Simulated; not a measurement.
# O6Cr2, r2SCAN: a self-consistent calculation at fixed positions

Program: an electronic-structure code (development build), plane waves with its own PAW datasets. The cell matches entry 1535017 of the Crystallography Open Database, at 1.000 times its volume per atom.

## Input

Lengths are in Å, energies in eV and positions fractional. Keys for the starting density, mixing and convergence are left out.

```yaml
crystal:
  lattice:
    - [2.3945, 4.2785, 0.0]
    - [2.3945, -4.2785, 0.0]
    - [0.0, 0.0, -5.743]
  atoms:
    - { symbol: O, position: [0.142, 0.458, 0.75], spin: 0.0 }
    - { symbol: O, position: [0.458, 0.142, 0.25], spin: 0.0 }
    - { symbol: Cr, position: [0.9, 0.1, 0.75], spin: 3.0 }
    - { symbol: Cr, position: [0.1, 0.9, 0.25], spin: 3.0 }
    - { symbol: O, position: [0.883, 0.883, 0.0], spin: 0.0 }
    - { symbol: O, position: [0.883, 0.883, 0.5], spin: 0.0 }
    - { symbol: O, position: [0.658, 0.208, 0.75], spin: 0.0 }
    - { symbol: O, position: [0.208, 0.658, 0.25], spin: 0.0 }
kpoints:
  mp_grid: { grid: [4, 4, 3], shift: [0.5, 0.5, 0.5] }
magnetization:
  spin_polarized: true
scf:
  occupations: { method: fermi_dirac, width: 0.0357 }
hamiltonian:
  pseudopotentials: { kind: paw }
  xc: r2scan
basis:
  ecutwfc: 500
```

## Result

- Free energy: -10171.3782 eV per cell, -1271.4223 eV per atom (its zero depends on the PAW datasets)
- Energy extrapolated to zero smearing: -10171.3782 eV per cell
- Valence electrons: 64
- k-points at the start of the run: 12
- Spin: collinear, with every site's spin moment under 0.01 μB

Electrons near each atom are the smooth valence density's integral over a sphere (radii in Å: O 0.95, Cr 1.40). The spheres may overlap, only waves up to 11 Å⁻¹ are summed, and the values aren't ionic charges.

| Atom | Electrons |
|---|---|
| O 1 | 5.78 |
| O 2 | 5.78 |
| Cr 3 | 17.02 |
| Cr 4 | 17.02 |
| O 5 | 5.76 |
| O 6 | 5.76 |
| O 7 | 5.76 |
| O 8 | 5.76 |

Long-wave Fourier components of the smooth valence density, as its integral over the cell times exp(-iG·r), in electrons:

| h k l | d, Å | Re | Im |
|---|---|---|---|
| 1 -1 0 | 4.279 | 3.12 | 0.00 |
| 0 1 0 | 4.179 | 21.9 | 0.95 |
| 1 0 0 | 4.179 | 21.9 | 0.95 |
| 1 -1 1 | 3.431 | -24.5 | 0.00 |
| 1 -1 -1 | 3.431 | 24.5 | 0.00 |
| 0 1 1 | 3.379 | 17.6 | -3.73 |
| 0 1 -1 | 3.379 | -17.6 | 3.73 |
| 1 0 1 | 3.379 | -17.6 | 3.73 |
| 1 0 -1 | 3.379 | 17.6 | -3.73 |
| 0 0 2 | 2.872 | -26.2 | 0.00 |
| 1 -2 0 | 2.451 | 5.96 | -13.5 |
| 2 -1 0 | 2.451 | 5.96 | 13.5 |
| 1 1 0 | 2.394 | 15.2 | 17.2 |
| 1 -1 2 | 2.384 | 12.8 | 0.00 |

This state isn't known to be the ground state.
